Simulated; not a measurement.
# Cu4S8Y4, r2SCAN: a self-consistent calculation at fixed positions

Program: an electronic-structure code (development build), plane waves with its own PAW datasets. The cell is a slab in vacuum. It was generated, and needn't be a real material.

## Input

Lengths are in Å, energies in eV and positions fractional. Keys for the starting density, mixing and convergence are left out.

```yaml
crystal:
  lattice:
    - [13.408663, 0.0, 0.0]
    - [-0.056463, 4.032548, 0.0]
    - [0.0, 0.0, 22.93558041]
  atoms:
    - { symbol: Cu, position: [0.43315, 0.305211, 0.60130606] }
    - { symbol: Cu, position: [0.082925, 0.73182, 0.46167983] }
    - { symbol: Cu, position: [0.944291, 0.232862, 0.51088474] }
    - { symbol: Cu, position: [0.551631, 0.725615, 0.37060322] }
    - { symbol: S, position: [0.452801, 0.241027, 0.41423118] }
    - { symbol: S, position: [0.037267, 0.734131, 0.5535441] }
    - { symbol: S, position: [0.962061, 0.250306, 0.40872041] }
    - { symbol: S, position: [0.536558, 0.778458, 0.56066111] }
    - { symbol: "Y", position: [0.1431, 0.285832, 0.62088462] }
    - { symbol: "Y", position: [0.366583, 0.68905, 0.48132899] }
    - { symbol: "Y", position: [0.629371, 0.227351, 0.48098112] }
    - { symbol: "Y", position: [0.869287, 0.762706, 0.62939678] }
    - { symbol: S, position: [0.299978, 0.258484, 0.55344555] }
    - { symbol: S, position: [0.218719, 0.761145, 0.41841298] }
    - { symbol: S, position: [0.81025, 0.268651, 0.56037134] }
    - { symbol: S, position: [0.698738, 0.781562, 0.41926243] }
kpoints:
  mp_grid: { grid: [2, 5, 1], shift: [0.0, 0.0, 0.0] }
magnetization:
  spin_polarized: false
scf:
  occupations: { method: fermi_dirac, width: 0.0981 }
  lower_state_search: "off"
hamiltonian:
  pseudopotentials: { kind: paw }
  xc: r2scan
efield:
  axis: 3
  dipole_correction: true
basis:
  ecutwfc: 500
```

## Result

- Free energy: -49221.3318 eV per cell, -3076.3332 eV per atom (its zero depends on the PAW datasets)
- Energy extrapolated to zero smearing: -49221.1426 eV per cell
- Valence electrons: 168
- k-points at the start of the run: 6
- Spin: not polarised

Electrons near each atom are the smooth valence density's integral over a sphere (radii in Å: Cu 1.40, S 1.32, Y 1.40). The spheres may overlap, only waves up to 11 Å⁻¹ are summed, and the values aren't ionic charges.

| Atom | Electrons |
|---|---|
| Cu 1 | 18.42 |
| Cu 2 | 18.62 |
| Cu 3 | 18.61 |
| Cu 4 | 18.21 |
| S 5 | 5.37 |
| S 6 | 5.45 |
| S 7 | 4.96 |
| S 8 | 5.30 |
| Y 9 | 8.69 |
| Y 10 | 8.92 |
| Y 11 | 8.79 |
| Y 12 | 8.71 |
| S 13 | 5.59 |
| S 14 | 5.40 |
| S 15 | 5.49 |
| S 16 | 5.40 |

Long-wave Fourier components of the smooth valence density, as its integral over the cell times exp(-iG·r), in electrons:

| h k l | d, Å | Re | Im |
|---|---|---|---|
| 0 0 1 | 22.936 | -145 | 3.10 |
| 1 0 0 | 13.407 | -1.75 | -5.99 |
| 1 0 1 | 11.575 | 3.15 | 17.3 |
| 1 0 -1 | 11.575 | -8.38 | -4.92 |
| 0 0 2 | 11.468 | 87.5 | -3.56 |
| 1 0 2 | 8.715 | 6.20 | -18.2 |
| 1 0 -2 | 8.715 | 21.4 | 6.20 |
| 0 0 3 | 7.645 | -25.5 | 1.21 |
| 2 0 0 | 6.704 | 45.9 | 0.91 |
| 1 0 3 | 6.641 | -22.6 | 5.78 |
| 1 0 -3 | 6.641 | -30.1 | 2.17 |
| 2 0 1 | 6.434 | -59.9 | -6.88 |
| 2 0 -1 | 6.434 | -18.1 | 4.06 |
| 2 0 2 | 5.787 | 54.9 | 8.64 |

This state isn't known to be the ground state.
